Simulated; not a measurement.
# Sr4O8S2, r2SCAN: a self-consistent calculation at fixed positions

Program: an electronic-structure code (development build), plane waves with its own PAW datasets. The cell is a known structure type with other elements put in, then strained and with its atoms displaced. It was generated, and needn't be a real material.

## Input

Lengths are in Å, energies in eV and positions fractional. Keys for the starting density, mixing and convergence are left out.

```yaml
crystal:
  lattice:
    - [3.007485, 4.552294, -0.108502]
    - [3.122668, -4.624584, 0.098629]
    - [0.012235, 0.161098, -7.468702]
  atoms:
    - { symbol: Sr, position: [0.99779, 0.990097, 0.99386] }
    - { symbol: Sr, position: [0.00168, 0.012963, 0.507646] }
    - { symbol: O, position: [0.26093, 0.734245, 0.917694] }
    - { symbol: O, position: [0.740397, 0.244651, 0.419413] }
    - { symbol: O, position: [0.743583, 0.255609, 0.094603] }
    - { symbol: O, position: [0.251454, 0.744041, 0.567546] }
    - { symbol: O, position: [0.654343, 0.763589, 0.744675] }
    - { symbol: O, position: [0.345688, 0.236749, 0.251915] }
    - { symbol: O, position: [0.769175, 0.669977, 0.245055] }
    - { symbol: O, position: [0.246942, 0.346555, 0.731802] }
    - { symbol: Sr, position: [0.682406, 0.320948, 0.745338] }
    - { symbol: Sr, position: [0.321902, 0.706174, 0.247642] }
    - { symbol: S, position: [0.377082, 0.652361, 0.743941] }
    - { symbol: S, position: [0.627596, 0.311795, 0.25117] }
kpoints:
  mp_grid: { grid: [4, 4, 3], shift: [0.0, 0.0, 0.5] }
magnetization:
  spin_polarized: false
scf:
  occupations: { method: fermi_dirac }
  lower_state_search: "off"
hamiltonian:
  pseudopotentials: { kind: paw }
  xc: r2scan
basis:
  ecutwfc: 500
```

## Result

- Free energy: -20579.5176 eV per cell, -1469.9655 eV per atom (its zero depends on the PAW datasets)
- Energy extrapolated to zero smearing: -20579.3902 eV per cell
- Valence electrons: 100
- k-points at the start of the run: 26
- Spin: not polarised

Electrons near each atom are the smooth valence density's integral over a sphere (radii in Å: Sr 1.40, O 0.95, S 1.32). The spheres may overlap, only waves up to 11 Å⁻¹ are summed, and the values aren't ionic charges.

| Atom | Electrons |
|---|---|
| Sr 1 | 8.19 |
| Sr 2 | 8.22 |
| O 3 | 5.90 |
| O 4 | 5.92 |
| O 5 | 6.11 |
| O 6 | 5.77 |
| O 7 | 6.11 |
| O 8 | 6.04 |
| O 9 | 5.66 |
| O 10 | 5.88 |
| Sr 11 | 8.16 |
| Sr 12 | 8.14 |
| S 13 | 9.12 |
| S 14 | 9.62 |

Long-wave Fourier components of the smooth valence density, as its integral over the cell times exp(-iG·r), in electrons:

| h k l | d, Å | Re | Im |
|---|---|---|---|
| 0 0 1 | 7.463 | -1.65 | -0.20 |
| 0 1 0 | 5.154 | -0.12 | 0.30 |
| 1 0 0 | 5.039 | -3.73 | 0.19 |
| 1 -1 0 | 4.584 | -2.28 | 0.26 |
| 0 1 -1 | 4.284 | 5.54 | 3.46 |
| 1 0 1 | 4.231 | 5.70 | 0.90 |
| 0 1 1 | 4.199 | -6.00 | -0.24 |
| 1 0 -1 | 4.123 | -5.51 | 0.43 |
| 1 -1 1 | 3.985 | -10.7 | 1.75 |
| 1 -1 -1 | 3.831 | 11.0 | -3.30 |
| 0 0 2 | 3.732 | -15.7 | -2.34 |
| 1 1 0 | 3.064 | 26.0 | 0.97 |
| 0 1 -2 | 3.054 | 19.6 | -0.13 |
| 1 0 2 | 3.039 | 21.1 | -1.53 |

This state isn't known to be the ground state.
